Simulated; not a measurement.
# LiCd, r2SCAN +U with spin-orbit coupling: a self-consistent calculation at fixed positions

Program: an electronic-structure code (development build), plane waves with its own PAW datasets. The cell is a known structure type with other elements put in, at an estimated volume. It was generated, and needn't be a real material.

## Input

Lengths are in Å, energies in eV and positions fractional. Keys for the starting density, mixing and convergence are left out.

```yaml
crystal:
  lattice:
    - [0.0, 2.603026, 2.603026]
    - [2.603026, 0.0, 2.603026]
    - [2.603026, 2.603026, 0.0]
  atoms:
    - { symbol: Li, position: [0.0, 0.0, 0.0] }
    - { symbol: Cd, position: [0.5, 0.5, 0.5] }
kpoints:
  mp_grid: { grid: [6, 6, 6], shift: [0.0, 0.0, 0.0] }
magnetization:
  noncollinear: true
  spin_orbit: true
scf:
  occupations: { method: fermi_dirac, width: 0.0742 }
hamiltonian:
  pseudopotentials: { kind: paw_fr }
  xc: r2scan
  hubbard:
    projectors: all-electron-ortho-atomic
    sites: [{ species: Cd, l: d, u_eff: 5.22 }]
basis:
  ecutwfc: 500
```

## Result

- Free energy: -8465.0144 eV per cell, -4232.5072 eV per atom (its zero depends on the PAW datasets)
- Energy extrapolated to zero smearing: -8465.0066 eV per cell
- Valence electrons: 23
- k-points at the start of the run: 16
- Spin: spinor wavefunctions, with every site's spin moment under 0.01 μB

Electrons near each atom are the smooth valence density's integral over a sphere (radii in Å: Li 1.40, Cd 1.40). The spheres may overlap, only waves up to 11 Å⁻¹ are summed, and the values aren't ionic charges.

| Atom | Electrons |
|---|---|
| Li 1 | 2.95 |
| Cd 2 | 18.78 |

Eigenvalues of the Hubbard occupation matrices (spin and orbital together):

- Cd 2 4d: 1.00 1.00 1.00 1.00 1.00 1.00 1.00 1.00 1.00 1.00

Long-wave Fourier components of the smooth valence density, as its integral over the cell times exp(-iG·r), in electrons:

| h k l | d, Å | Re | Im |
|---|---|---|---|
| 0 1 0 | 3.006 | -11.6 | 0.00 |
| 1 0 0 | 3.006 | -11.6 | 0.00 |
| 1 1 1 | 3.006 | -11.6 | 0.00 |
| 0 0 1 | 3.006 | -11.6 | 0.00 |
| 0 1 1 | 2.603 | 13.7 | 0.00 |
| 1 0 1 | 2.603 | 13.7 | 0.00 |
| 1 1 0 | 2.603 | 13.7 | 0.00 |
| 0 1 -1 | 1.841 | 9.71 | 0.00 |
| 1 0 -1 | 1.841 | 9.71 | 0.00 |
| 1 1 2 | 1.841 | 9.71 | 0.00 |
| 1 2 1 | 1.841 | 9.71 | 0.00 |
| 1 -1 0 | 1.841 | 9.71 | 0.00 |
| 2 1 1 | 1.841 | 9.71 | 0.00 |
| 0 2 1 | 1.570 | -5.11 | 0.00 |

This state isn't known to be the ground state.
